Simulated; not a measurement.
# Ce4As4Rh4, a composed functional: a self-consistent calculation at fixed positions

Program: an electronic-structure code (development build), plane waves with its own PAW datasets. The cell is strained, with displaced atoms. It was generated, and needn't be a real material.

## Input

Lengths are in Å, energies in eV and positions fractional. Keys for the starting density, mixing and convergence are left out.

```yaml
crystal:
  lattice:
    - [7.640598, 0.096316, -0.205055]
    - [0.055067, 4.314037, 0.113532]
    - [-0.200434, 0.194099, 7.492152]
  atoms:
    - { symbol: Ce, position: [0.976969, 0.243701, 0.70734] }
    - { symbol: Ce, position: [0.510149, 0.739799, 0.281889] }
    - { symbol: Ce, position: [0.501389, 0.20844, 0.772339] }
    - { symbol: Ce, position: [0.988286, 0.685795, 0.252714] }
    - { symbol: As, position: [0.265327, 0.286033, 0.07849] }
    - { symbol: As, position: [0.258662, 0.713187, 0.565289] }
    - { symbol: As, position: [0.73138, 0.249206, 0.394013] }
    - { symbol: As, position: [0.740443, 0.752272, 0.943083] }
    - { symbol: Rh, position: [0.260253, 0.265097, 0.39363] }
    - { symbol: Rh, position: [0.235025, 0.778509, 0.935298] }
    - { symbol: Rh, position: [0.814142, 0.23414, 0.076447] }
    - { symbol: Rh, position: [0.719076, 0.748456, 0.580415] }
kpoints:
  mp_grid: { grid: [3, 4, 3], shift: [0.5, 0.0, 0.0] }
magnetization:
  spin_polarized: false
scf:
  occupations: { method: fermi_dirac, width: 0.1065 }
  lower_state_search: "off"
hamiltonian:
  pseudopotentials: { kind: paw }
  xc: { exchange: rpw86, correlation: pbe }
basis:
  ecutwfc: 420
```

## Result

- Free energy: -71885.0706 eV per cell, -5990.4225 eV per atom (its zero depends on the PAW datasets)
- Energy extrapolated to zero smearing: -71884.7619 eV per cell
- Valence electrons: 176
- k-points at the start of the run: 19
- Spin: not polarised

Electrons near each atom are the smooth valence density's integral over a sphere (radii in Å: Ce 1.40, As 1.40, Rh 1.40). The spheres may overlap, only waves up to 11 Å⁻¹ are summed, and the values aren't ionic charges.

| Atom | Electrons |
|---|---|
| Ce 1 | 9.33 |
| Ce 2 | 9.50 |
| Ce 3 | 9.36 |
| Ce 4 | 9.48 |
| As 5 | 14.50 |
| As 6 | 14.33 |
| As 7 | 14.48 |
| As 8 | 14.41 |
| Rh 9 | 16.52 |
| Rh 10 | 16.36 |
| Rh 11 | 16.51 |
| Rh 12 | 16.42 |

Long-wave Fourier components of the smooth valence density, as its integral over the cell times exp(-iG·r), in electrons:

| h k l | d, Å | Re | Im |
|---|---|---|---|
| 1 0 0 | 7.630 | -1.11 | 1.44 |
| 0 0 1 | 7.476 | 0.45 | -8.23 |
| 1 0 -1 | 5.492 | 9.34 | 1.92 |
| 1 0 1 | 5.200 | 6.01 | -2.83 |
| 0 1 0 | 4.309 | -4.14 | -0.36 |
| 0 1 1 | 3.822 | -16.5 | 4.31 |
| 2 0 0 | 3.815 | -65.8 | 4.86 |
| 1 1 0 | 3.797 | -3.16 | 0.33 |
| 0 0 2 | 3.738 | 27.5 | 2.39 |
| 1 -1 0 | 3.708 | -1.42 | 10.1 |
| 0 1 -1 | 3.650 | 26.3 | -7.53 |
| 2 0 -1 | 3.476 | -8.34 | 5.21 |
| 1 0 -2 | 3.432 | -4.01 | 6.10 |
| 1 -1 -1 | 3.422 | -3.10 | -2.05 |

This state isn't known to be the ground state.
